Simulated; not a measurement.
# Pt7Li, PBE: a self-consistent calculation at fixed positions

Program: an electronic-structure code (development build), plane waves with its own PAW datasets. The cell is a crystal's, with a point defect. It was generated, and needn't be a real material.

## Input

Lengths are in Å, energies in eV and positions fractional. Keys for the starting density, mixing and convergence are left out.

```yaml
crystal:
  lattice:
    - [0.12522, 3.998365, 3.911514]
    - [3.807752, 0.045453, 3.991282]
    - [3.789746, 4.060127, 0.063459]
  atoms:
    - { symbol: Pt, position: [0.461553, 0.54103, 0.484674] }
    - { symbol: Pt, position: [0.995178, 0.002819, 0.988758] }
    - { symbol: Pt, position: [0.497627, 0.051438, 0.980928] }
    - { symbol: Pt, position: [0.506997, 0.0292, 0.480405] }
    - { symbol: Li, position: [0.029258, 0.465813, 0.511467] }
    - { symbol: Pt, position: [0.003496, 0.492185, 0.015279] }
    - { symbol: Pt, position: [0.522739, 0.499333, 0.987664] }
    - { symbol: Pt, position: [0.999493, 0.975517, 0.499571] }
kpoints:
  mp_grid: { grid: [4, 4, 4], shift: [0.5, 0.5, 0.5] }
magnetization:
  spin_polarized: false
scf:
  occupations: { method: fermi_dirac }
  lower_state_search: "off"
hamiltonian:
  pseudopotentials: { kind: paw }
  xc: pbe
basis:
  ecutwfc: 420
```

## Result

- Free energy: -87866.5293 eV per cell, -10983.3162 eV per atom (its zero depends on the PAW datasets)
- Energy extrapolated to zero smearing: -87866.3764 eV per cell
- Valence electrons: 129
- k-points at the start of the run: 32
- Spin: not polarised

Electrons near each atom are the smooth valence density's integral over a sphere (radii in Å: Pt 1.40, Li 1.40). The spheres may overlap, only waves up to 11 Å⁻¹ are summed, and the values aren't ionic charges.

| Atom | Electrons |
|---|---|
| Pt 1 | 17.20 |
| Pt 2 | 17.14 |
| Pt 3 | 17.21 |
| Pt 4 | 17.12 |
| Li 5 | 3.29 |
| Pt 6 | 17.14 |
| Pt 7 | 17.12 |
| Pt 8 | 17.19 |

Long-wave Fourier components of the smooth valence density, as its integral over the cell times exp(-iG·r), in electrons:

| h k l | d, Å | Re | Im |
|---|---|---|---|
| 1 1 1 | 4.576 | -11.5 | -1.04 |
| 0 1 0 | 4.504 | 11.2 | -2.81 |
| 0 0 1 | 4.472 | 11.7 | -0.54 |
| 1 0 0 | 4.378 | -11.1 | -1.22 |
| 1 0 1 | 4.005 | 10.4 | 4.85 |
| 1 1 0 | 3.917 | 11.7 | 6.74 |
| 0 1 1 | 3.733 | -10.9 | -5.33 |
| 0 1 -1 | 2.808 | -9.36 | -7.44 |
| 2 1 1 | 2.794 | -8.62 | 5.01 |
| 1 1 2 | 2.770 | 7.99 | 7.43 |
| 1 2 1 | 2.755 | 9.40 | -2.08 |
| 1 -1 0 | 2.694 | 7.37 | -0.93 |
| 1 0 -1 | 2.653 | 7.83 | 3.39 |
| 2 1 2 | 2.419 | 7.66 | 1.99 |

This state isn't known to be the ground state.
